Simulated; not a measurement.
# Ge8Er3, PBE: a self-consistent calculation at fixed positions

Program: an electronic-structure code (development build), plane waves with its own PAW datasets. The cell is a crystal's, with a point defect. It was generated, and needn't be a real material.

## Input

Lengths are in Å, energies in eV and positions fractional. Keys for the starting density, mixing and convergence are left out.

```yaml
crystal:
  lattice:
    - [-0.037206, 0.007213, 4.251961]
    - [0.162155, -6.748377, -0.011473]
    - [7.2322, 3.20132, -2.18202]
  atoms:
    - { symbol: Ge, position: [0.347725, 0.09607, 0.615741] }
    - { symbol: Ge, position: [0.669442, 0.868378, 0.330807] }
    - { symbol: Er, position: [0.299108, 0.494489, 0.666551] }
    - { symbol: Ge, position: [0.611042, 0.470949, 0.328076] }
    - { symbol: Ge, position: [0.490055, 0.786918, 0.983289] }
    - { symbol: Ge, position: [0.482074, 0.208409, 0.995199] }
    - { symbol: Ge, position: [0.221918, 0.716537, 0.43464] }
    - { symbol: Ge, position: [0.816698, 0.261358, 0.580266] }
    - { symbol: Ge, position: [0.991396, 0.525469, 0.007257] }
    - { symbol: Er, position: [0.138627, 0.141127, 0.267643] }
    - { symbol: Er, position: [0.881915, 0.865444, 0.741154] }
kpoints:
  mp_grid: { grid: [5, 3, 3], shift: [0.0, 0.0, 0.5] }
magnetization:
  spin_polarized: false
scf:
  occupations: { method: fermi_dirac }
  lower_state_search: "off"
hamiltonian:
  pseudopotentials: { kind: paw }
  xc: pbe
basis:
  ecutwfc: 420
```

## Result

- Free energy: -70617.3421 eV per cell, -6419.7584 eV per atom (its zero depends on the PAW datasets)
- Energy extrapolated to zero smearing: -70616.6102 eV per cell
- Valence electrons: 178
- k-points at the start of the run: 23
- Spin: not polarised

Electrons near each atom are the smooth valence density's integral over a sphere (radii in Å: Ge 1.40, Er 1.40). The spheres may overlap, only waves up to 11 Å⁻¹ are summed, and the values aren't ionic charges.

| Atom | Electrons |
|---|---|
| Ge 1 | 13.39 |
| Ge 2 | 13.14 |
| Er 3 | 20.58 |
| Ge 4 | 13.09 |
| Ge 5 | 13.06 |
| Ge 6 | 12.85 |
| Ge 7 | 13.24 |
| Ge 8 | 13.40 |
| Ge 9 | 12.61 |
| Er 10 | 20.12 |
| Er 11 | 20.13 |

Long-wave Fourier components of the smooth valence density, as its integral over the cell times exp(-iG·r), in electrons:

| h k l | d, Å | Re | Im |
|---|---|---|---|
| 0 0 1 | 7.288 | -20.0 | 5.73 |
| 0 1 0 | 6.233 | 2.43 | 0.44 |
| 0 1 -1 | 6.013 | 6.60 | 9.17 |
| 1 0 -1 | 4.100 | -6.14 | 2.98 |
| 1 0 0 | 4.063 | -6.66 | -12.3 |
| 0 1 1 | 4.033 | -8.10 | 0.73 |
| 0 1 -2 | 3.857 | 8.92 | -5.07 |
| 0 0 2 | 3.644 | -5.71 | -4.37 |
| 1 -1 0 | 3.601 | 12.0 | 6.55 |
| 1 1 -1 | 3.592 | 13.4 | -3.20 |
| 0 2 -1 | 3.371 | 10.9 | -7.06 |
| 1 -1 -1 | 3.280 | -1.44 | -1.81 |
| 1 1 0 | 3.236 | -6.64 | 8.39 |
| 1 0 -2 | 3.227 | -3.99 | 1.82 |

This state isn't known to be the ground state.
